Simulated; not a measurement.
# Cd2HgP2, PBE with spin-orbit coupling: a self-consistent calculation at fixed positions

Program: an electronic-structure code (development build), plane waves with its own PAW datasets. The cell is a crystal's, with a point defect. It was generated, and needn't be a real material.

## Input

Lengths are in Å, energies in eV and positions fractional. Keys for the starting density, mixing and convergence are left out.

```yaml
crystal:
  lattice:
    - [2.193878, 3.810375, 0.006988]
    - [-2.195907, 3.811547, 0.008916]
    - [-0.003203, 0.015253, 7.272933]
  atoms:
    - { symbol: Cd, position: [0.992, 0.968711, 0.981295] }
    - { symbol: Hg, position: [0.330952, 0.311381, 0.613362] }
    - { symbol: Cd, position: [0.666096, 0.715474, 0.375814] }
    - { symbol: P, position: [0.368354, 0.328954, 0.252571] }
    - { symbol: P, position: [0.668593, 0.67214, 0.723496] }
kpoints:
  mp_grid: { grid: [5, 5, 3], shift: [0.0, 0.0, 0.5] }
magnetization:
  noncollinear: true
  spin_orbit: true
scf:
  occupations: { method: fermi_dirac }
hamiltonian:
  pseudopotentials: { kind: paw_fr }
  xc: pbe
basis:
  ecutwfc: 420
```

## Result

- Free energy: -31878.3900 eV per cell, -6375.6780 eV per atom (its zero depends on the PAW datasets)
- Energy extrapolated to zero smearing: -31878.3623 eV per cell
- Valence electrons: 70
- k-points at the start of the run: 38
- Spin: spinor wavefunctions, with every site's spin moment under 0.01 μB

Electrons near each atom are the smooth valence density's integral over a sphere (radii in Å: Cd 1.40, Hg 1.40, P 1.39). The spheres may overlap, only waves up to 11 Å⁻¹ are summed, and the values aren't ionic charges.

| Atom | Electrons |
|---|---|
| Cd 1 | 18.46 |
| Hg 2 | 18.66 |
| Cd 3 | 18.82 |
| P 4 | 4.35 |
| P 5 | 4.39 |

Long-wave Fourier components of the smooth valence density, as its integral over the cell times exp(-iG·r), in electrons:

| h k l | d, Å | Re | Im |
|---|---|---|---|
| 0 0 1 | 7.273 | -9.36 | 1.03 |
| 1 1 0 | 3.811 | -7.95 | 5.10 |
| 0 1 0 | 3.805 | 3.66 | 4.37 |
| 1 0 0 | 3.803 | -2.70 | 1.58 |
| 0 0 2 | 3.636 | 11.9 | 3.63 |
| 1 1 1 | 3.381 | 17.8 | 5.77 |
| 0 1 1 | 3.375 | 34.2 | 2.58 |
| 1 0 1 | 3.372 | 37.6 | 3.47 |
| 1 1 -1 | 3.370 | 38.4 | -0.38 |
| 1 0 -1 | 3.368 | 11.7 | -2.33 |
| 0 1 -1 | 3.367 | 6.36 | 1.52 |
| 1 1 2 | 2.636 | 27.1 | 4.70 |
| 0 1 2 | 2.633 | -10.1 | 5.47 |
| 1 0 2 | 2.630 | -7.44 | 1.38 |

This state isn't known to be the ground state.
